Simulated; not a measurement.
# LuLi, a composed functional: a self-consistent calculation at fixed positions

Program: an electronic-structure code (development build), plane waves with its own PAW datasets. The cell is a crystal's, with a point defect. It was generated, and needn't be a real material.

## Input

Lengths are in Å, energies in eV and positions fractional. Keys for the starting density, mixing and convergence are left out.

```yaml
crystal:
  lattice:
    - [0.039317, 2.583945, 2.587045]
    - [2.585049, 0.038539, 2.587823]
    - [2.612469, 2.612142, 0.01112]
  atoms:
    - { symbol: Lu, position: [0.019383, 0.995126, 0.008459] }
    - { symbol: Li, position: [0.475274, 0.504312, 0.524023] }
kpoints:
  mp_grid: { grid: [6, 6, 6], shift: [0.5, 0.5, 0.5] }
magnetization:
  spin_polarized: false
scf:
  occupations: { method: fermi_dirac }
  lower_state_search: "off"
hamiltonian:
  pseudopotentials: { kind: paw }
  xc:
    exchange: { pbe: { weight: 1.0, kappa: 1.004, mu: 0.2049 } }
    correlation: lyp
basis:
  ecutwfc: 420
```

## Result

- Free energy: -14908.0965 eV per cell, -7454.0483 eV per atom (its zero depends on the PAW datasets)
- Energy extrapolated to zero smearing: -14908.0484 eV per cell
- Valence electrons: 28
- k-points at the start of the run: 108
- Spin: not polarised

Electrons near each atom are the smooth valence density's integral over a sphere (radii in Å: Lu 1.40, Li 1.40). The spheres may overlap, only waves up to 11 Å⁻¹ are summed, and the values aren't ionic charges.

| Atom | Electrons |
|---|---|
| Lu 1 | 23.03 |
| Li 2 | 3.29 |

Long-wave Fourier components of the smooth valence density, as its integral over the cell times exp(-iG·r), in electrons:

| h k l | d, Å | Re | Im |
|---|---|---|---|
| 1 1 1 | 3.013 | 15.2 | -2.43 |
| 0 0 1 | 2.996 | 15.3 | -0.64 |
| 0 1 0 | 2.954 | 15.2 | 0.57 |
| 1 0 0 | 2.953 | 15.1 | -2.34 |
| 1 1 0 | 2.582 | 17.1 | -1.20 |
| 0 1 1 | 2.578 | 17.1 | -0.64 |
| 1 0 1 | 2.578 | 16.9 | -2.69 |
| 1 1 2 | 1.847 | 12.7 | -2.51 |
| 1 2 1 | 1.829 | 12.8 | -1.37 |
| 2 1 1 | 1.828 | 12.4 | -2.83 |
| 0 1 -1 | 1.821 | 12.7 | 1.12 |
| 1 0 -1 | 1.820 | 12.7 | -0.37 |
| 1 -1 0 | 1.800 | 12.4 | -1.46 |
| 1 2 2 | 1.569 | 7.83 | -1.28 |

This state isn't known to be the ground state.
